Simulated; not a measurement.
# Sb2Te3, r2SCAN: a self-consistent calculation at fixed positions

Program: an electronic-structure code (development build), plane waves with its own PAW datasets. The cell is strained, with displaced atoms. It was generated, and needn't be a real material.

## Input

Lengths are in Å, energies in eV and positions fractional. Keys for the starting density, mixing and convergence are left out.

```yaml
crystal:
  lattice:
    - [4.293626, 0.001563, 0.002137]
    - [-2.145459, 3.724481, -0.005311]
    - [-2.14134, 1.229461, 10.049081]
  atoms:
    - { symbol: Sb, position: [0.598526, 0.391323, 0.794738] }
    - { symbol: Sb, position: [0.393027, 0.583844, 0.195343] }
    - { symbol: Te, position: [0.787898, 0.217272, 0.362813] }
    - { symbol: Te, position: [0.201275, 0.78541, 0.6352] }
    - { symbol: Te, position: [0.008209, 0.994447, 0.002275] }
kpoints:
  mp_grid: { grid: [5, 5, 2], shift: [0.5, 0.0, 0.0] }
magnetization:
  spin_polarized: false
scf:
  occupations: { method: fermi_dirac }
  lower_state_search: "off"
hamiltonian:
  pseudopotentials: { kind: paw }
  xc: r2scan
basis:
  ecutwfc: 500
```

## Result

- Free energy: -33983.2943 eV per cell, -6796.6589 eV per atom (its zero depends on the PAW datasets)
- Energy extrapolated to zero smearing: -33983.2906 eV per cell
- Valence electrons: 78
- k-points at the start of the run: 26
- Spin: not polarised

Electrons near each atom are the smooth valence density's integral over a sphere (radii in Å: Sb 1.40, Te 1.40). The spheres may overlap, only waves up to 11 Å⁻¹ are summed, and the values aren't ionic charges.

| Atom | Electrons |
|---|---|
| Sb 1 | 12.91 |
| Sb 2 | 12.90 |
| Te 3 | 14.05 |
| Te 4 | 14.06 |
| Te 5 | 14.08 |

Long-wave Fourier components of the smooth valence density, as the integral over the cell of the density times exp(-iG·r), in electrons:

| h k l | d, Å | Re | Im |
|---|---|---|---|
| 0 0 1 | 10.052 | 3.98 | -0.09 |
| 0 0 2 | 5.026 | -10.0 | -1.58 |
| 0 1 0 | 3.698 | -1.12 | -0.95 |
| 1 0 0 | 3.693 | 0.54 | -0.79 |
| 1 -1 -1 | 3.690 | -0.50 | 0.73 |
| 0 1 1 | 3.615 | -2.39 | 0.88 |
| 1 0 -1 | 3.613 | -2.16 | -0.97 |
| 1 -1 0 | 3.612 | -2.02 | -2.06 |
| 0 0 3 | 3.350 | 12.1 | -1.56 |
| 0 1 -1 | 3.343 | 7.32 | -0.39 |
| 1 0 1 | 3.337 | 5.89 | -1.12 |
| 1 -1 -2 | 3.333 | 6.82 | 1.53 |
| 1 -1 1 | 3.168 | 46.4 | -0.46 |
| 1 0 -2 | 3.167 | 46.2 | -0.50 |

This state isn't known to be the ground state.
